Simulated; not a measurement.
# Rb3F6Bi, r2SCAN: a self-consistent calculation at fixed positions

Program: an electronic-structure code (development build), plane waves with its own PAW datasets. The cell is a known structure type with other elements put in, then strained and with its atoms displaced. It was generated, and needn't be a real material.

## Input

Lengths are in Å, energies in eV and positions fractional. Keys for the starting density, mixing and convergence are left out.

```yaml
crystal:
  lattice:
    - [-0.020598, 4.988273, 4.66643]
    - [4.657752, 0.015884, 4.629948]
    - [4.721291, 5.015329, -0.047655]
  atoms:
    - { symbol: Rb, position: [0.459325, 0.509376, 0.499993] }
    - { symbol: F, position: [0.805916, 0.234857, 0.181904] }
    - { symbol: F, position: [0.254683, 0.756539, 0.22396] }
    - { symbol: F, position: [0.249058, 0.772541, 0.747953] }
    - { symbol: F, position: [0.74108, 0.262417, 0.776509] }
    - { symbol: F, position: [0.176932, 0.25163, 0.807095] }
    - { symbol: F, position: [0.76223, 0.768082, 0.289752] }
    - { symbol: Bi, position: [0.99126, 0.025918, 0.006822] }
    - { symbol: Rb, position: [0.270769, 0.262981, 0.205497] }
    - { symbol: Rb, position: [0.731539, 0.787012, 0.773871] }
kpoints:
  mp_grid: { grid: [3, 4, 3], shift: [0.0, 0.5, 0.5] }
magnetization:
  spin_polarized: false
scf:
  occupations: { method: fermi_dirac }
  lower_state_search: "off"
hamiltonian:
  pseudopotentials: { kind: paw }
  xc: r2scan
basis:
  ecutwfc: 500
```

## Result

- Free energy: -27111.3482 eV per cell, -2711.1348 eV per atom (its zero depends on the PAW datasets)
- Energy extrapolated to zero smearing: -27111.3482 eV per cell
- Valence electrons: 84
- k-points at the start of the run: 18
- Spin: not polarised

Electrons near each atom are the smooth valence density's integral over a sphere (radii in Å: Rb 1.40, F 0.96, Bi 1.40). The spheres may overlap, only waves up to 11 Å⁻¹ are summed, and the values aren't ionic charges.

| Atom | Electrons |
|---|---|
| Rb 1 | 7.57 |
| F 2 | 6.89 |
| F 3 | 6.71 |
| F 4 | 6.72 |
| F 5 | 6.69 |
| F 6 | 6.83 |
| F 7 | 6.71 |
| Bi 8 | 13.31 |
| Rb 9 | 7.43 |
| Rb 10 | 7.42 |

Long-wave Fourier components of the smooth valence density, as its integral over the cell times exp(-iG·r), in electrons:

| h k l | d, Å | Re | Im |
|---|---|---|---|
| 0 0 1 | 5.576 | 13.3 | 0.15 |
| 1 0 0 | 5.536 | 8.60 | -0.86 |
| 1 1 1 | 5.499 | 9.96 | -3.17 |
| 0 1 0 | 5.476 | 7.70 | -1.39 |
| 1 0 1 | 4.994 | 17.6 | 0.02 |
| 0 1 1 | 4.699 | 18.1 | -9.25 |
| 1 1 0 | 4.671 | 18.4 | -2.57 |
| 1 1 2 | 3.437 | 10.7 | -8.45 |
| 0 1 -1 | 3.415 | 11.3 | -8.38 |
| 2 1 1 | 3.408 | 12.5 | -1.13 |
| 1 -1 0 | 3.407 | 10.8 | 8.39 |
| 1 0 -1 | 3.343 | 13.9 | 0.38 |
| 1 2 1 | 3.284 | 11.0 | -2.66 |
| 1 0 2 | 2.990 | -0.98 | -0.22 |

This state isn't known to be the ground state.
